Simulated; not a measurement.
# GdB2Co3, HSE06: a self-consistent calculation at fixed positions

Program: an electronic-structure code (development build), plane waves with its own PAW datasets. The cell is strained, with displaced atoms. It was generated, and needn't be a real material.

## Input

Lengths are in Å, energies in eV and positions fractional. Keys for the starting density, mixing and convergence are left out.

```yaml
crystal:
  lattice:
    - [2.501058, 4.327695, 0.052979]
    - [-2.55781, 4.36046, 0.008386]
    - [0.026708, 0.02122, 3.090821]
  atoms:
    - { symbol: Gd, position: [0.014781, 0.990296, 0.975346], spin: 7.0 }
    - { symbol: B, position: [0.357263, 0.321129, 0.987994] }
    - { symbol: B, position: [0.666909, 0.671604, 0.980747] }
    - { symbol: Co, position: [0.482312, 0.525418, 0.478759], spin: 3.0 }
    - { symbol: Co, position: [0.492718, 0.004724, 0.531089], spin: 3.0 }
    - { symbol: Co, position: [0.015207, 0.483825, 0.473724], spin: 3.0 }
kpoints:
  mp_grid: { grid: [4, 4, 6], shift: [0, 0, 0] }
magnetization:
  spin_polarized: true
scf:
  occupations: { method: fermi_dirac }
hamiltonian:
  pseudopotentials: { kind: paw }
  xc: hse06
basis:
  ecutwfc: 420
```

## Result

- Free energy: -25020.7709 eV per cell, -4170.1285 eV per atom (its zero depends on the PAW datasets)
- Energy extrapolated to zero smearing: -25020.7500 eV per cell
- Valence electrons: 75
- k-points at the start of the run: 52
- Spin: collinear
- Total spin moment of the cell: about 6.0 μB

Electrons near each atom are the smooth valence density's integral over a sphere (radii in Å: Gd 1.40, B 1.15, Co 1.39). The spheres may overlap, only waves up to 11 Å⁻¹ are summed, and the values aren't ionic charges. The spin moments are the program's own, from other spheres that don't overlap.

| Atom | Electrons | Spin moment, μB |
|---|---|---|
| Gd 1 | 15.83 | 7.11 |
| B 2 | 2.99 | 0.02 |
| B 3 | 2.93 | 0.03 |
| Co 4 | 17.30 | -1.40 |
| Co 5 | 17.37 | 1.29 |
| Co 6 | 17.18 | -1.45 |

Long-wave Fourier components of the smooth valence density, as its integral over the cell times exp(-iG·r), in electrons:

| h k l | d, Å | Re | Im |
|---|---|---|---|
| 0 1 0 | 4.396 | -2.79 | 1.20 |
| 1 0 0 | 4.346 | -3.53 | -4.78 |
| 1 1 0 | 4.343 | -3.19 | -1.36 |
| 0 0 1 | 3.090 | -24.5 | 0.64 |
| 1 0 1 | 2.545 | 18.7 | 0.78 |
| 0 1 -1 | 2.538 | 19.0 | -6.75 |
| 1 1 1 | 2.535 | 18.9 | -0.05 |
| 1 -1 0 | 2.529 | -1.11 | 2.88 |
| 1 2 0 | 2.527 | -0.63 | 3.95 |
| 0 1 1 | 2.518 | 18.9 | 7.04 |
| 1 1 -1 | 2.501 | 18.7 | 1.22 |
| 2 1 0 | 2.499 | -0.92 | -0.31 |
| 1 0 -1 | 2.493 | 18.7 | 3.49 |
| 0 2 0 | 2.198 | 36.7 | -0.91 |

This state isn't known to be the ground state.
